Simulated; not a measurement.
# CuFMnP2O8, a composed functional: a self-consistent calculation at fixed positions

Program: an electronic-structure code (development build), plane waves with its own PAW datasets. The cell is a crystal's, with a point defect. It was generated, and needn't be a real material.

## Input

Lengths are in Å, energies in eV and positions fractional. Keys for the starting density, mixing and convergence are left out.

```yaml
crystal:
  lattice:
    - [4.995153, 0.031861, -0.147114]
    - [2.031058, 4.963882, -0.040696]
    - [0.228404, 1.935626, 6.209804]
  atoms:
    - { symbol: Cu, position: [0.49003, 0.022097, 0.509397] }
    - { symbol: F, position: [0.200307, 0.755072, 0.202117] }
    - { symbol: Mn, position: [0.777951, 0.278278, 0.826909] }
    - { symbol: P, position: [0.869891, 0.331528, 0.291978] }
    - { symbol: P, position: [0.125045, 0.649104, 0.708796] }
    - { symbol: O, position: [0.145968, 0.345431, 0.330442] }
    - { symbol: O, position: [0.818916, 0.637633, 0.669356] }
    - { symbol: O, position: [0.741196, 0.221457, 0.514024] }
    - { symbol: O, position: [0.272586, 0.772873, 0.494964] }
    - { symbol: O, position: [0.875041, 0.133426, 0.118646] }
    - { symbol: O, position: [0.11652, 0.874057, 0.843144] }
    - { symbol: O, position: [0.717689, 0.607872, 0.184395] }
    - { symbol: O, position: [0.354872, 0.384133, 0.817102] }
kpoints:
  mp_grid: { grid: [4, 4, 3], shift: [0.5, 0.0, 0.5] }
magnetization:
  spin_polarized: false
scf:
  occupations: { method: fermi_dirac, width: 0.0796 }
  lower_state_search: "off"
hamiltonian:
  pseudopotentials: { kind: paw }
  xc: { exchange: { rpbe: 0.89, slater: 0.11 }, correlation: lda }
basis:
  ecutwfc: 420
```

## Result

- Free energy: -17512.8161 eV per cell, -1347.1397 eV per atom (its zero depends on the PAW datasets)
- Energy extrapolated to zero smearing: -17512.7027 eV per cell
- Valence electrons: 99
- k-points at the start of the run: 24
- Spin: not polarised

Electrons near each atom are the smooth valence density's integral over a sphere (radii in Å: Cu 1.40, F 0.96, Mn 1.40, P 1.39, O 0.95). The spheres may overlap, only waves up to 11 Å⁻¹ are summed, and the values aren't ionic charges.

| Atom | Electrons |
|---|---|
| Cu 1 | 18.64 |
| F 2 | 6.48 |
| Mn 3 | 14.72 |
| P 4 | 10.16 |
| P 5 | 9.04 |
| O 6 | 5.96 |
| O 7 | 5.87 |
| O 8 | 5.85 |
| O 9 | 5.71 |
| O 10 | 5.68 |
| O 11 | 5.68 |
| O 12 | 6.04 |
| O 13 | 6.04 |

Long-wave Fourier components of the smooth valence density, as its integral over the cell times exp(-iG·r), in electrons:

| h k l | d, Å | Re | Im |
|---|---|---|---|
| 0 0 1 | 6.206 | -16.0 | 7.52 |
| 0 1 0 | 4.721 | 5.58 | -9.02 |
| 1 0 0 | 4.584 | -0.76 | 7.00 |
| 0 1 1 | 4.460 | -7.57 | -2.81 |
| 1 1 0 | 4.239 | 9.59 | -2.57 |
| 1 0 -1 | 3.902 | 24.7 | 8.22 |
| 1 1 1 | 3.808 | 14.8 | 4.70 |
| 1 0 1 | 3.504 | 10.4 | 2.33 |
| 0 1 -1 | 3.308 | -19.2 | -1.21 |
| 1 1 -1 | 3.257 | 27.8 | -6.84 |
| 0 0 2 | 3.103 | -2.10 | 2.86 |
| 0 1 2 | 3.048 | 40.4 | -4.94 |
| 1 -1 -1 | 2.808 | 9.21 | 5.18 |
| 1 -1 0 | 2.781 | -28.7 | -5.78 |

This state isn't known to be the ground state.
